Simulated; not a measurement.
# Zr2Fe, r2SCAN: a self-consistent calculation at fixed positions

Program: an electronic-structure code (development build), plane waves with its own PAW datasets. The cell is a known structure type with other elements put in, then strained and with its atoms displaced. It was generated, and needn't be a real material.

## Input

Lengths are in Å, energies in eV and positions fractional. Keys for the starting density, mixing and convergence are left out.

```yaml
crystal:
  lattice:
    - [-0.054767, 3.032225, 0.122996]
    - [3.211546, -0.054767, -0.057073]
    - [1.678686, 1.272584, -5.293415]
  atoms:
    - { symbol: Zr, position: [0.325455, 0.359513, 0.292749] }
    - { symbol: Zr, position: [0.687929, 0.610838, 0.71532] }
    - { symbol: Fe, position: [0.026934, 0.944758, 0.0081] }
kpoints:
  mp_grid: { grid: [6, 6, 4], shift: [0.5, 0.5, 0.0] }
magnetization:
  spin_polarized: false
scf:
  occupations: { method: fermi_dirac }
  lower_state_search: "off"
hamiltonian:
  pseudopotentials: { kind: paw }
  xc: r2scan
basis:
  ecutwfc: 500
```

## Result

- Free energy: -12875.4250 eV per cell, -4291.8083 eV per atom (its zero depends on the PAW datasets)
- Energy extrapolated to zero smearing: -12875.3704 eV per cell
- Valence electrons: 40
- k-points at the start of the run: 72
- Spin: not polarised

Electrons near each atom are the smooth valence density's integral over a sphere (radii in Å: Zr 1.40, Fe 1.40). The spheres may overlap, only waves up to 11 Å⁻¹ are summed, and the values aren't ionic charges.

| Atom | Electrons |
|---|---|
| Zr 1 | 10.31 |
| Zr 2 | 10.24 |
| Fe 3 | 16.07 |

Long-wave Fourier components of the smooth valence density, as its integral over the cell times exp(-iG·r), in electrons:

| h k l | d, Å | Re | Im |
|---|---|---|---|
| 0 0 1 | 5.311 | 9.75 | -0.62 |
| 0 1 1 | 3.101 | 4.83 | 3.02 |
| 0 1 0 | 3.043 | 2.46 | 3.18 |
| 1 0 0 | 2.971 | 6.36 | -1.74 |
| 1 0 1 | 2.849 | 2.23 | -1.85 |
| 0 0 2 | 2.655 | 1.61 | -0.63 |
| 0 1 2 | 2.419 | 18.0 | 2.77 |
| 1 0 -1 | 2.396 | 18.3 | -1.30 |
| 0 1 -1 | 2.338 | 15.9 | 4.60 |
| 1 -1 0 | 2.237 | 15.2 | -5.58 |
| 1 0 2 | 2.213 | 14.8 | -3.03 |
| 1 1 1 | 2.165 | 16.2 | 1.35 |
| 1 -1 -1 | 2.126 | 4.02 | -3.55 |
| 1 1 0 | 2.029 | 6.06 | 1.40 |

This state isn't known to be the ground state.
